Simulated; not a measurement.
# O4SrGaLi2, HSE06: a self-consistent calculation at fixed positions

Program: an electronic-structure code (development build), plane waves with its own PAW datasets. The cell is a known structure type with other elements put in, at an estimated volume. It was generated, and needn't be a real material.

## Input

Lengths are in Å, energies in eV and positions fractional. Keys for the starting density, mixing and convergence are left out.

```yaml
crystal:
  lattice:
    - [-2.594872, 2.594872, 3.328765]
    - [2.594872, -2.594872, 3.328765]
    - [2.594872, 2.594872, -3.328765]
  atoms:
    - { symbol: O, position: [0.348, 0.348, 0.398] }
    - { symbol: O, position: [0.652, 0.05, 0.0] }
    - { symbol: O, position: [0.95, 0.95, 0.602] }
    - { symbol: O, position: [0.05, 0.652, 0.0] }
    - { symbol: Sr, position: [0.5, 0.5, 0.0] }
    - { symbol: Ga, position: [0.0, 0.0, 0.0] }
    - { symbol: Li, position: [0.75, 0.25, 0.5] }
    - { symbol: Li, position: [0.25, 0.75, 0.5] }
kpoints:
  mp_grid: { grid: [3, 3, 3], shift: [0, 0, 0] }
magnetization:
  spin_polarized: false
scf:
  occupations: { method: cold, width: 0.0132 }
hamiltonian:
  pseudopotentials: { kind: paw }
  xc: hse06
basis:
  ecutwfc: 420
```

## Result

The hybrid ran on the mesh above. Its free energy and density were then corrected to a 5×5×5 mesh, by adding the change that a PBE run showed between the two meshes.

- Free energy: -10013.1036 eV per cell, -1251.6380 eV per atom (its zero depends on the PAW datasets)
- Valence electrons: 53
- k-points at the start of the run: 6
- Spin: not polarised

Electrons near each atom are the smooth valence density's integral over a sphere (radii in Å: O 0.95, Sr 1.40, Ga 1.40, Li 1.40). The spheres may overlap, only waves up to 11 Å⁻¹ are summed, and the values aren't ionic charges.

| Atom | Electrons |
|---|---|
| O 1 | 5.74 |
| O 2 | 5.74 |
| O 3 | 5.74 |
| O 4 | 5.74 |
| Sr 5 | 8.19 |
| Ga 6 | 14.24 |
| Li 7 | 3.61 |
| Li 8 | 3.61 |

Long-wave Fourier components of the smooth valence density, as its integral over the cell times exp(-iG·r), in electrons:

| h k l | d, Å | Re | Im |
|---|---|---|---|
| 0 1 0 | 4.093 | 7.92 | 0.00 |
| 0 1 -1 | 4.093 | 7.92 | 0.00 |
| 1 0 0 | 4.093 | 7.92 | 0.00 |
| 1 0 -1 | 4.093 | 7.92 | 0.00 |
| 0 0 1 | 3.670 | 13.5 | 0.00 |
| 1 -1 0 | 3.670 | 13.5 | 0.00 |
| 1 1 -1 | 3.329 | 4.87 | 0.00 |
| 1 -1 1 | 2.595 | 2.55 | 0.00 |
| 1 -1 -1 | 2.595 | 2.55 | 0.00 |
| 2 0 -1 | 2.466 | 14.6 | -13.5 |
| 0 2 -1 | 2.466 | 14.6 | -13.5 |
| 1 1 0 | 2.466 | 14.6 | 13.5 |
| 1 1 -2 | 2.466 | 14.6 | 13.5 |
| 0 1 1 | 2.192 | 2.55 | 6.25 |

This state isn't known to be the ground state.
